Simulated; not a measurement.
# Fe2Rb2Se4, a composed functional: a self-consistent calculation at fixed positions

Program: an electronic-structure code (development build), plane waves with its own PAW datasets. The cell is a known structure type with other elements put in, at an estimated volume. It was generated, and needn't be a real material.

## Input

Lengths are in Å, energies in eV and positions fractional. Keys for the starting density, mixing and convergence are left out.

```yaml
crystal:
  lattice:
    - [3.672084, 5.934893, 0.0]
    - [3.672084, -5.934893, 0.0]
    - [2.097884, 0.0, -5.140724]
  atoms:
    - { symbol: Fe, position: [0.0, 0.0, 0.75] }
    - { symbol: Fe, position: [0.0, 0.0, 0.25] }
    - { symbol: Rb, position: [0.354, 0.646, 0.75] }
    - { symbol: Rb, position: [0.646, 0.354, 0.25] }
    - { symbol: Se, position: [0.299, 0.079, 0.93] }
    - { symbol: Se, position: [0.921, 0.701, 0.57] }
    - { symbol: Se, position: [0.701, 0.921, 0.07] }
    - { symbol: Se, position: [0.079, 0.299, 0.43] }
kpoints:
  mp_grid: { grid: [2, 2, 2], shift: [0, 0, 0] }
magnetization:
  spin_polarized: false
scf:
  occupations: { method: fermi_dirac }
hamiltonian:
  pseudopotentials: { kind: paw }
  xc:
    exchange: pbe
    correlation: pbe
    exx: { coeff: 0.361, omega: 0.152 }
basis:
  ecutwfc: 420
```

## Result

The hybrid ran on the mesh above. Its free energy and density were then corrected to a 3×3×4 mesh, by adding the change that a PBE run showed between the two meshes.

- Free energy: -37383.8263 eV per cell, -4672.9783 eV per atom (its zero depends on the PAW datasets)
- Valence electrons: 114
- k-points at the start of the run: 6
- Spin: not polarised

Electrons near each atom are the smooth valence density's integral over a sphere (radii in Å: Fe 1.40, Rb 1.40, Se 1.40). The spheres may overlap, only waves up to 11 Å⁻¹ are summed, and the values aren't ionic charges.

| Atom | Electrons |
|---|---|
| Fe 1 | 16.04 |
| Fe 2 | 16.04 |
| Rb 3 | 7.46 |
| Rb 4 | 7.46 |
| Se 5 | 15.12 |
| Se 6 | 15.12 |
| Se 7 | 15.12 |
| Se 8 | 15.12 |

Long-wave Fourier components of the smooth valence density, as its integral over the cell times exp(-iG·r), in electrons:

| h k l | d, Å | Re | Im |
|---|---|---|---|
| 1 -1 0 | 5.935 | 36.2 | 0.00 |
| 0 1 0 | 5.900 | 37.0 | 0.00 |
| 1 0 0 | 5.900 | 37.0 | 0.00 |
| 0 1 1 | 4.717 | 13.5 | 0.00 |
| 1 0 1 | 4.717 | -13.5 | 0.00 |
| 1 -1 1 | 3.886 | 10.5 | 0.00 |
| 1 -1 -1 | 3.886 | -10.5 | 0.00 |
| 1 -2 0 | 3.420 | 24.7 | 0.00 |
| 2 -1 0 | 3.420 | 24.7 | 0.00 |
| 1 1 0 | 3.400 | 0.28 | 0.00 |
| 0 1 -1 | 3.368 | 37.3 | 0.00 |
| 1 0 -1 | 3.368 | -37.3 | 0.00 |
| 1 -2 -1 | 3.135 | 23.3 | 0.00 |
| 2 -1 1 | 3.135 | -23.3 | 0.00 |

This state isn't known to be the ground state.
